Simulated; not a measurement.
# Si4Co4Tb2, PBE: a self-consistent calculation at fixed positions

Program: an electronic-structure code (development build), plane waves with its own PAW datasets. The cell is a slab in vacuum. It was generated, and needn't be a real material.

## Input

Lengths are in Å, energies in eV and positions fractional. Keys for the starting density, mixing and convergence are left out.

```yaml
crystal:
  lattice:
    - [3.932012, 0.0, 0.0]
    - [-0.009332, -3.931271, 0.0]
    - [0.0, 0.0, 25.637296]
  atoms:
    - { symbol: Si, position: [0.563714, 0.543127, 0.37754722] }
    - { symbol: Si, position: [0.061013, 0.058121, 0.56591606] }
    - { symbol: Si, position: [0.045884, 0.050828, 0.47568212] }
    - { symbol: Si, position: [0.570209, 0.536544, 0.66845178] }
    - { symbol: Co, position: [0.557365, 0.050213, 0.42913547] }
    - { symbol: Co, position: [0.05621, 0.555584, 0.61580459] }
    - { symbol: Co, position: [0.053685, 0.5589, 0.42584354] }
    - { symbol: Co, position: [0.546983, 0.05485, 0.618118] }
    - { symbol: Tb, position: [0.063007, 0.062981, 0.33154823] }
    - { symbol: Tb, position: [0.566118, 0.551566, 0.52277984] }
kpoints:
  mp_grid: { grid: [5, 5, 1], shift: [0.5, 0.5, 0.0] }
magnetization:
  spin_polarized: false
scf:
  occupations: { method: gaussian, width: 0.2 }
  lower_state_search: "off"
hamiltonian:
  pseudopotentials: { kind: paw }
  xc: pbe
efield:
  axis: 3
  dipole_correction: true
basis:
  ecutwfc: 420
```

## Result

- Free energy: -42928.8532 eV per cell, -4292.8853 eV per atom (its zero depends on the PAW datasets)
- Energy extrapolated to zero smearing: -42928.1426 eV per cell
- Valence electrons: 122
- k-points at the start of the run: 13
- Spin: not polarised

Electrons near each atom are the smooth valence density's integral over a sphere (radii in Å: Si 1.40, Co 1.39, Tb 1.40). The spheres may overlap, only waves up to 11 Å⁻¹ are summed, and the values aren't ionic charges.

| Atom | Electrons |
|---|---|
| Si 1 | 3.61 |
| Si 2 | 3.76 |
| Si 3 | 3.83 |
| Si 4 | 3.24 |
| Co 5 | 16.95 |
| Co 6 | 16.80 |
| Co 7 | 16.94 |
| Co 8 | 16.78 |
| Tb 9 | 16.86 |
| Tb 10 | 16.94 |

Long-wave Fourier components of the smooth valence density, as its integral over the cell times exp(-iG·r), in electrons:

| h k l | d, Å | Re | Im |
|---|---|---|---|
| 0 0 1 | 25.637 | -95.6 | -4.23 |
| 0 0 2 | 12.819 | 36.2 | 2.63 |
| 0 0 3 | 8.546 | 15.8 | 1.22 |
| 0 0 4 | 6.409 | -34.9 | 2.07 |
| 0 0 5 | 5.128 | 25.7 | -15.1 |
| 0 0 6 | 4.273 | -9.77 | 27.2 |
| 1 0 0 | 3.932 | 0.04 | 0.12 |
| 0 1 0 | 3.931 | -0.21 | -0.47 |
| 1 0 1 | 3.887 | 0.22 | -15.4 |
| 1 0 -1 | 3.887 | 9.78 | 10.7 |
| 0 1 1 | 3.886 | 0.68 | -14.1 |
| 0 1 -1 | 3.886 | 9.85 | 10.5 |
| 1 0 2 | 3.759 | -10.1 | 20.6 |
| 1 0 -2 | 3.759 | -19.5 | -7.01 |

This state isn't known to be the ground state.
